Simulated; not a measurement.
# PtCl3, r2SCAN: a self-consistent calculation at fixed positions

Program: an electronic-structure code (development build), plane waves with its own PAW datasets. The system is an isolated atom, molecule or cluster in a periodic box.

## Input

Lengths are in Å, energies in eV and positions fractional. Keys for the starting density, mixing and convergence are left out.

```yaml
crystal:
  lattice:
    - [12.184921, 0.0, 0.0]
    - [0.0, 10.03045, 0.0]
    - [0.0, 0.0, 12.228342]
  atoms:
    - { symbol: Pt, position: [0.462969447, 0.511173449, 0.516733668] }
    - { symbol: Cl, position: [0.650885493, 0.528604461, 0.545962458] }
    - { symbol: Cl, position: [0.349114507, 0.424101865, 0.652125167] }
    - { symbol: Cl, position: [0.388178124, 0.575898135, 0.347874833] }
kpoints:
  mp_grid: { grid: [1, 1, 1], shift: [0.0, 0.0, 0.0] }
magnetization:
  spin_polarized: false
scf:
  occupations: { method: methfessel_paxton, width: 0.1303 }
  lower_state_search: "off"
hamiltonian:
  pseudopotentials: { kind: paw }
  xc: r2scan
total_charge: 1
basis:
  ecutwfc: 500
```

## Result

- Free energy: -15779.0614 eV per cell, -3944.7654 eV per atom (its zero depends on the PAW datasets)
- Energy extrapolated to zero smearing: -15779.0654 eV per cell
- Valence electrons: 38
- k-points at the start of the run: 1
- Spin: not polarised

Electrons near each atom are the smooth valence density's integral over a sphere (radii in Å: Pt 1.40, Cl 1.28). The spheres may overlap, only waves up to 11 Å⁻¹ are summed, and the values aren't ionic charges.

| Atom | Electrons |
|---|---|
| Pt 1 | 16.59 |
| Cl 2 | 5.98 |
| Cl 3 | 5.97 |
| Cl 4 | 5.96 |

Long-wave Fourier components of the smooth valence density, as its integral over the cell times exp(-iG·r), in electrons:

| h k l | d, Å | Re | Im |
|---|---|---|---|
| 0 0 1 | 12.228 | -30.8 | 3.63 |
| 1 0 0 | 12.185 | -29.2 | -8.13 |
| 0 1 0 | 10.030 | -34.3 | 2.31 |
| 1 0 1 | 8.631 | 24.2 | 2.41 |
| 1 0 -1 | 8.631 | 24.6 | 6.06 |
| 0 1 1 | 7.755 | 32.2 | -5.57 |
| 0 1 -1 | 7.755 | 24.1 | 1.23 |
| 1 1 0 | 7.744 | 25.6 | 4.53 |
| 1 -1 0 | 7.744 | 27.7 | 9.01 |
| 1 1 1 | 6.543 | -24.1 | -3.15 |
| 1 1 -1 | 6.543 | -19.3 | -0.06 |
| 1 -1 1 | 6.543 | -20.4 | -0.31 |
| 1 -1 -1 | 6.543 | -26.1 | -10.6 |
| 0 0 2 | 6.114 | 16.2 | -6.33 |

This state isn't known to be the ground state.
